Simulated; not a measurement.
# IrLa2Si8, r2SCAN: a self-consistent calculation at fixed positions

Program: an electronic-structure code (development build), plane waves with its own PAW datasets. The cell is a known structure type with other elements put in, then strained and with its atoms displaced. It was generated, and needn't be a real material.

## Input

Lengths are in Å, energies in eV and positions fractional. Keys for the starting density, mixing and convergence are left out.

```yaml
crystal:
  lattice:
    - [4.176713, -0.011398, 0.000926]
    - [-0.011398, 4.205255, -0.019546]
    - [0.002422, -0.051138, 10.951168]
  atoms:
    - { symbol: Ir, position: [0.990975, 0.020219, 0.503564] }
    - { symbol: La, position: [0.992209, 0.042619, 0.791078] }
    - { symbol: La, position: [0.016433, 0.9886, 0.214851] }
    - { symbol: Si, position: [0.508491, 0.978239, 0.990687] }
    - { symbol: Si, position: [0.976064, 0.494457, 0.006931] }
    - { symbol: Si, position: [0.989152, 0.482096, 0.624382] }
    - { symbol: Si, position: [0.545086, 0.004783, 0.61676] }
    - { symbol: Si, position: [0.047471, 0.487723, 0.381363] }
    - { symbol: Si, position: [0.475051, 0.006991, 0.378982] }
    - { symbol: Si, position: [0.52566, 0.498876, 0.803626] }
    - { symbol: Si, position: [0.501362, 0.540873, 0.204741] }
kpoints:
  mp_grid: { grid: [4, 4, 2], shift: [0.0, 0.5, 0.0] }
magnetization:
  spin_polarized: false
scf:
  occupations: { method: fermi_dirac, width: 0.1028 }
  lower_state_search: "off"
hamiltonian:
  pseudopotentials: { kind: paw }
  xc: r2scan
basis:
  ecutwfc: 500
```

## Result

- Free energy: -29590.3174 eV per cell, -2690.0289 eV per atom (its zero depends on the PAW datasets)
- Energy extrapolated to zero smearing: -29590.2622 eV per cell
- Valence electrons: 71
- k-points at the start of the run: 16
- Spin: not polarised

Electrons near each atom are the smooth valence density's integral over a sphere (radii in Å: Ir 1.40, La 1.40, Si 1.40). The spheres may overlap, only waves up to 11 Å⁻¹ are summed, and the values aren't ionic charges.

| Atom | Electrons |
|---|---|
| Ir 1 | 16.61 |
| La 2 | 8.61 |
| La 3 | 8.60 |
| Si 4 | 3.09 |
| Si 5 | 3.08 |
| Si 6 | 3.64 |
| Si 7 | 3.73 |
| Si 8 | 3.58 |
| Si 9 | 3.63 |
| Si 10 | 3.26 |
| Si 11 | 3.27 |

Long-wave Fourier components of the smooth valence density, as its integral over the cell times exp(-iG·r), in electrons:

| h k l | d, Å | Re | Im |
|---|---|---|---|
| 0 0 1 | 10.951 | -12.5 | 0.30 |
| 0 0 2 | 5.475 | 1.79 | 0.21 |
| 0 1 0 | 4.205 | 21.1 | -2.72 |
| 1 0 0 | 4.177 | 21.3 | 0.96 |
| 0 1 -1 | 3.938 | -13.3 | 1.83 |
| 0 1 1 | 3.913 | -8.17 | 2.07 |
| 1 0 1 | 3.903 | -12.8 | 0.13 |
| 1 0 -1 | 3.902 | -8.41 | -0.45 |
| 0 0 3 | 3.650 | -13.9 | 1.44 |
| 0 1 -2 | 3.350 | 4.05 | -0.66 |
| 1 0 2 | 3.321 | 5.35 | 0.32 |
| 1 0 -2 | 3.320 | 4.05 | 1.65 |
| 0 1 2 | 3.320 | 5.79 | -0.89 |
| 1 -1 0 | 2.971 | 13.3 | 3.05 |

This state isn't known to be the ground state.
